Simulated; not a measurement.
# Tl2S4Cr2, PBE: a self-consistent calculation at fixed positions

Program: an electronic-structure code (development build), plane waves with its own PAW datasets. The cell is strained, with displaced atoms. It was generated, and needn't be a real material.

## Input

Lengths are in Å, energies in eV and positions fractional. Keys for the starting density, mixing and convergence are left out.

```yaml
crystal:
  lattice:
    - [5.297909, 3.001609, -0.052723]
    - [-1.783079, 3.031243, -0.047009]
    - [-1.780424, 0.899842, 7.443608]
  atoms:
    - { symbol: Tl, position: [0.089124, 0.717645, 0.510215] }
    - { symbol: Tl, position: [0.585494, 0.234685, 0.506481] }
    - { symbol: S, position: [0.209948, 0.376991, 0.177573] }
    - { symbol: S, position: [0.714523, 0.924733, 0.170114] }
    - { symbol: Cr, position: [0.996578, 0.973742, 0.01058], spin: 3, spin_axis: [0.87003, 0.49293, -0.00866] }
    - { symbol: Cr, position: [0.506029, 0.516081, 0.000371], spin: 3, spin_axis: [0.87003, 0.49293, -0.00866] }
    - { symbol: S, position: [0.320106, 0.083715, 0.832709] }
    - { symbol: S, position: [0.795923, 0.610209, 0.823937] }
kpoints:
  mp_grid: { grid: [3, 5, 3], shift: [0.5, 0.0, 0.0] }
magnetization:
  noncollinear: true
  spin_orbit: false
scf:
  occupations: { method: fermi_dirac, width: 0.0262 }
hamiltonian:
  pseudopotentials: { kind: paw }
  xc: pbe
basis:
  ecutwfc: 420
```

## Result

- Free energy: -33256.3024 eV per cell, -4157.0378 eV per atom (its zero depends on the PAW datasets)
- Energy extrapolated to zero smearing: -33256.3006 eV per cell
- Valence electrons: 78
- k-points at the start of the run: 23
- Spin: spinor wavefunctions
- Total spin moment of the cell: about (5.2, 3.0, -0.1) μB

Electrons near each atom are the smooth valence density's integral over a sphere (radii in Å: Tl 1.40, S 1.32, Cr 1.40). The spheres may overlap, only waves up to 11 Å⁻¹ are summed, and the values aren't ionic charges. The spin moments are the program's own, under a smooth weight round each atom that overlaps its neighbours', so an atom can show some of a neighbour's spin and they needn't add up to the total.

| Atom | Electrons | Spin moment (x, y, z), μB |
|---|---|---|
| Tl 1 | 11.18 | 0.01, 0.01, 0.00 |
| Tl 2 | 11.19 | 0.01, 0.01, 0.00 |
| S 3 | 5.39 | 0.02, 0.01, 0.00 |
| S 4 | 5.46 | 0.05, 0.03, 0.00 |
| Cr 5 | 13.46 | 2.25, 1.28, -0.02 |
| Cr 6 | 13.53 | 2.24, 1.27, -0.02 |
| S 7 | 5.42 | 0.04, 0.02, 0.00 |
| S 8 | 5.42 | 0.04, 0.02, 0.00 |

Long-wave Fourier components of the smooth valence density, as its integral over the cell times exp(-iG·r), in electrons:

| h k l | d, Å | Re | Im |
|---|---|---|---|
| 0 0 1 | 7.455 | 12.8 | 0.25 |
| 1 0 0 | 6.018 | -0.69 | 0.83 |
| 1 0 -1 | 5.074 | -0.02 | 2.24 |
| 1 0 1 | 4.370 | -0.45 | -0.21 |
| 0 0 2 | 3.728 | 29.5 | -3.08 |
| 0 1 0 | 3.442 | -0.05 | 2.23 |
| 1 0 -2 | 3.409 | -0.24 | 2.42 |
| 0 1 1 | 3.401 | 0.13 | 1.72 |
| 1 -1 -1 | 3.032 | 19.7 | 11.6 |
| 2 0 0 | 3.009 | 16.3 | -11.6 |
| 1 1 0 | 3.008 | 15.4 | 13.7 |
| 1 0 2 | 2.974 | -0.14 | -1.54 |
| 1 -1 0 | 2.968 | 12.9 | -11.4 |
| 2 0 -1 | 2.950 | 12.8 | 11.9 |

This state isn't known to be the ground state.
